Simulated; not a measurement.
# F8B4O4, a composed functional: a self-consistent calculation at fixed positions

Program: an electronic-structure code (development build), plane waves with its own PAW datasets. The cell is a known structure type with other elements put in, at an estimated volume. It was generated, and needn't be a real material.

## Input

Lengths are in Å, energies in eV and positions fractional. Keys for the starting density, mixing and convergence are left out.

```yaml
crystal:
  lattice:
    - [4.616494, 0.0, 0.0]
    - [0.0, 6.94107, 0.0]
    - [-0.481487, 0.0, 4.417833]
  atoms:
    - { symbol: F, position: [0.688, 0.061, 0.007] }
    - { symbol: F, position: [0.312, 0.561, 0.993] }
    - { symbol: F, position: [0.717, 0.316, 0.65] }
    - { symbol: F, position: [0.283, 0.816, 0.35] }
    - { symbol: B, position: [0.3545, 0.1464, 0.5114] }
    - { symbol: B, position: [0.6455, 0.6464, 0.4886] }
    - { symbol: O, position: [0.222, 0.348, 0.597] }
    - { symbol: O, position: [0.778, 0.848, 0.403] }
    - { symbol: F, position: [0.457, 0.257, 0.221] }
    - { symbol: F, position: [0.543, 0.757, 0.779] }
    - { symbol: B, position: [0.0418, 0.4081, 0.875] }
    - { symbol: B, position: [0.9582, 0.9081, 0.125] }
    - { symbol: F, position: [0.837, 0.571, 0.187] }
    - { symbol: F, position: [0.163, 0.071, 0.813] }
    - { symbol: O, position: [0.046, 0.121, 0.301] }
    - { symbol: O, position: [0.954, 0.621, 0.699] }
kpoints:
  mp_grid: { grid: [4, 3, 4], shift: [0.5, 0.5, 0.5] }
magnetization:
  spin_polarized: false
scf:
  occupations: { method: fermi_dirac }
  lower_state_search: "off"
hamiltonian:
  pseudopotentials: { kind: paw }
  xc: { exchange: { slater: 0.2, rpbe: 0.8 }, correlation: pbe }
basis:
  ecutwfc: 420
```

## Result

- Free energy: -9295.0339 eV per cell, -580.9396 eV per atom (its zero depends on the PAW datasets)
- Energy extrapolated to zero smearing: -9294.7997 eV per cell
- Valence electrons: 92
- k-points at the start of the run: 16
- Spin: not polarised

Electrons near each atom are the smooth valence density's integral over a sphere (radii in Å: F 0.96, B 1.15, O 0.95). The spheres may overlap, only waves up to 11 Å⁻¹ are summed, and the values aren't ionic charges.

| Atom | Electrons |
|---|---|
| F 1 | 6.62 |
| F 2 | 6.62 |
| F 3 | 6.60 |
| F 4 | 6.60 |
| B 5 | 3.14 |
| B 6 | 3.14 |
| O 7 | 5.60 |
| O 8 | 5.60 |
| F 9 | 6.66 |
| F 10 | 6.66 |
| B 11 | 2.80 |
| B 12 | 2.80 |
| F 13 | 6.62 |
| F 14 | 6.62 |
| O 15 | 5.53 |
| O 16 | 5.53 |

Long-wave Fourier components of the smooth valence density, as its integral over the cell times exp(-iG·r), in electrons:

| h k l | d, Å | Re | Im |
|---|---|---|---|
| 1 0 0 | 4.589 | 0.25 | 0.00 |
| 0 0 1 | 4.418 | -0.63 | 0.00 |
| 1 1 0 | 3.828 | -4.92 | -0.71 |
| 1 -1 0 | 3.828 | 4.92 | -0.71 |
| 0 1 1 | 3.727 | 1.05 | -5.51 |
| 0 1 -1 | 3.727 | -1.05 | 5.51 |
| 0 2 0 | 3.470 | -6.06 | -8.06 |
| 1 0 -1 | 3.370 | -4.68 | 0.00 |
| 1 1 -1 | 3.032 | -3.51 | 8.79 |
| 1 -1 -1 | 3.032 | 3.51 | 8.79 |
| 1 0 1 | 3.023 | -3.48 | 0.00 |
| 1 1 1 | 2.772 | 9.72 | 3.98 |
| 1 -1 1 | 2.772 | -9.72 | 3.98 |
| 1 2 0 | 2.768 | 12.9 | -8.09 |

This state isn't known to be the ground state.
